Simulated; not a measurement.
# Ag2EuSi2B, r2SCAN: a self-consistent calculation at fixed positions

Program: an electronic-structure code (development build), plane waves with its own PAW datasets. The cell is a crystal's, with a point defect. It was generated, and needn't be a real material.

## Input

Lengths are in Å, energies in eV and positions fractional. Keys for the starting density, mixing and convergence are left out.

```yaml
crystal:
  lattice:
    - [0.00561, 4.301217, -0.021863]
    - [4.280837, 0.00561, 0.038043]
    - [2.092408, 2.182616, -5.821625]
  atoms:
    - { symbol: Ag, position: [0.772663, 0.252264, 0.491269] }
    - { symbol: Ag, position: [0.214337, 0.766761, 0.491343] }
    - { symbol: Eu, position: [0.996825, 0.025844, 0.993591] }
    - { symbol: Si, position: [0.340222, 0.37172, 0.246166] }
    - { symbol: Si, position: [0.588788, 0.650887, 0.754851] }
    - { symbol: B, position: [0.757768, 0.784095, 0.395465] }
kpoints:
  mp_grid: { grid: [5, 5, 3], shift: [0.5, 0.0, 0.0] }
magnetization:
  spin_polarized: false
scf:
  occupations: { method: gaussian, width: 0.0481 }
  lower_state_search: standard
hamiltonian:
  pseudopotentials: { kind: paw }
  xc: r2scan
basis:
  ecutwfc: 500
```

## Result

- Free energy: -25413.2261 eV per cell, -4235.5377 eV per atom (its zero depends on the PAW datasets)
- Energy extrapolated to zero smearing: -25413.2243 eV per cell
- Valence electrons: 66
- k-points at the start of the run: 38
- Spin: not polarised

Electrons near each atom are the smooth valence density's integral over a sphere (radii in Å: Ag 1.40, Eu 1.40, Si 1.40, B 1.15). The spheres may overlap, only waves up to 11 Å⁻¹ are summed, and the values aren't ionic charges.

| Atom | Electrons |
|---|---|
| Ag 1 | 18.45 |
| Ag 2 | 18.42 |
| Eu 3 | 14.76 |
| Si 4 | 3.27 |
| Si 5 | 3.42 |
| B 6 | 2.99 |

Long-wave Fourier components of the smooth valence density, as its integral over the cell times exp(-iG·r), in electrons:

| h k l | d, Å | Re | Im |
|---|---|---|---|
| 0 0 1 | 5.829 | -21.2 | -2.83 |
| 1 0 1 | 4.048 | 4.88 | -2.12 |
| 0 1 0 | 4.041 | 11.1 | 0.17 |
| 1 0 0 | 4.022 | 14.7 | 1.86 |
| 0 1 1 | 3.995 | 8.19 | -3.05 |
| 1 1 1 | 3.038 | -12.1 | -0.97 |
| 1 -1 0 | 3.030 | -11.6 | 0.16 |
| 0 0 2 | 2.914 | 32.0 | 4.67 |
| 0 1 -1 | 2.903 | 8.39 | -2.59 |
| 1 0 2 | 2.898 | 13.6 | 2.12 |
| 1 0 -1 | 2.869 | 5.01 | -0.72 |
| 0 1 2 | 2.852 | 10.1 | -0.31 |
| 1 -1 1 | 2.710 | 30.0 | 4.45 |
| 1 1 0 | 2.700 | 30.3 | -1.34 |

This state isn't known to be the ground state.
